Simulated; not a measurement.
# Ir3Sr, r2SCAN: a self-consistent calculation at fixed positions

Program: an electronic-structure code (development build), plane waves with its own PAW datasets. The cell is a known structure type with other elements put in, at an estimated volume. It was generated, and needn't be a real material.

## Input

Lengths are in Å, energies in eV and positions fractional. Keys for the starting density, mixing and convergence are left out.

```yaml
crystal:
  lattice:
    - [4.168658, 0.0, 0.0]
    - [0.0, 4.168658, 0.0]
    - [0.0, 0.0, 4.168658]
  atoms:
    - { symbol: Ir, position: [0.0, 0.5, 0.5] }
    - { symbol: Ir, position: [0.5, 0.0, 0.5] }
    - { symbol: Ir, position: [0.5, 0.5, 0.0] }
    - { symbol: Sr, position: [0.0, 0.0, 0.0] }
kpoints:
  mp_grid: { grid: [4, 4, 4], shift: [0.0, 0.0, 0.0] }
magnetization:
  spin_polarized: false
scf:
  occupations: { method: fermi_dirac, width: 0.057 }
  lower_state_search: "off"
hamiltonian:
  pseudopotentials: { kind: paw }
  xc: r2scan
basis:
  ecutwfc: 500
```

## Result

- Free energy: -39399.3487 eV per cell, -9849.8372 eV per atom (its zero depends on the PAW datasets)
- Energy extrapolated to zero smearing: -39399.3305 eV per cell
- Valence electrons: 61
- k-points at the start of the run: 10
- Spin: not polarised

Electrons near each atom are the smooth valence density's integral over a sphere (radii in Å: Ir 1.40, Sr 1.40). The spheres may overlap, only waves up to 11 Å⁻¹ are summed, and the values aren't ionic charges.

| Atom | Electrons |
|---|---|
| Ir 1 | 15.82 |
| Ir 2 | 15.82 |
| Ir 3 | 15.82 |
| Sr 4 | 8.46 |

Long-wave Fourier components of the smooth valence density, as its integral over the cell times exp(-iG·r), in electrons:

| h k l | d, Å | Re | Im |
|---|---|---|---|
| 0 0 1 | 4.169 | -6.23 | 0.00 |
| 0 1 0 | 4.169 | -6.23 | 0.00 |
| 1 0 0 | 4.169 | -6.23 | 0.00 |
| 0 1 1 | 2.948 | -5.23 | 0.00 |
| 0 1 -1 | 2.948 | -5.23 | 0.00 |
| 1 0 1 | 2.948 | -5.23 | 0.00 |
| 1 0 -1 | 2.948 | -5.23 | 0.00 |
| 1 1 0 | 2.948 | -5.23 | 0.00 |
| 1 -1 0 | 2.948 | -5.23 | 0.00 |
| 1 1 1 | 2.407 | 26.4 | 0.00 |
| 1 1 -1 | 2.407 | 26.4 | 0.00 |
| 1 -1 1 | 2.407 | 26.4 | 0.00 |
| 1 -1 -1 | 2.407 | 26.4 | 0.00 |
| 0 0 2 | 2.084 | 20.9 | 0.00 |

This state isn't known to be the ground state.
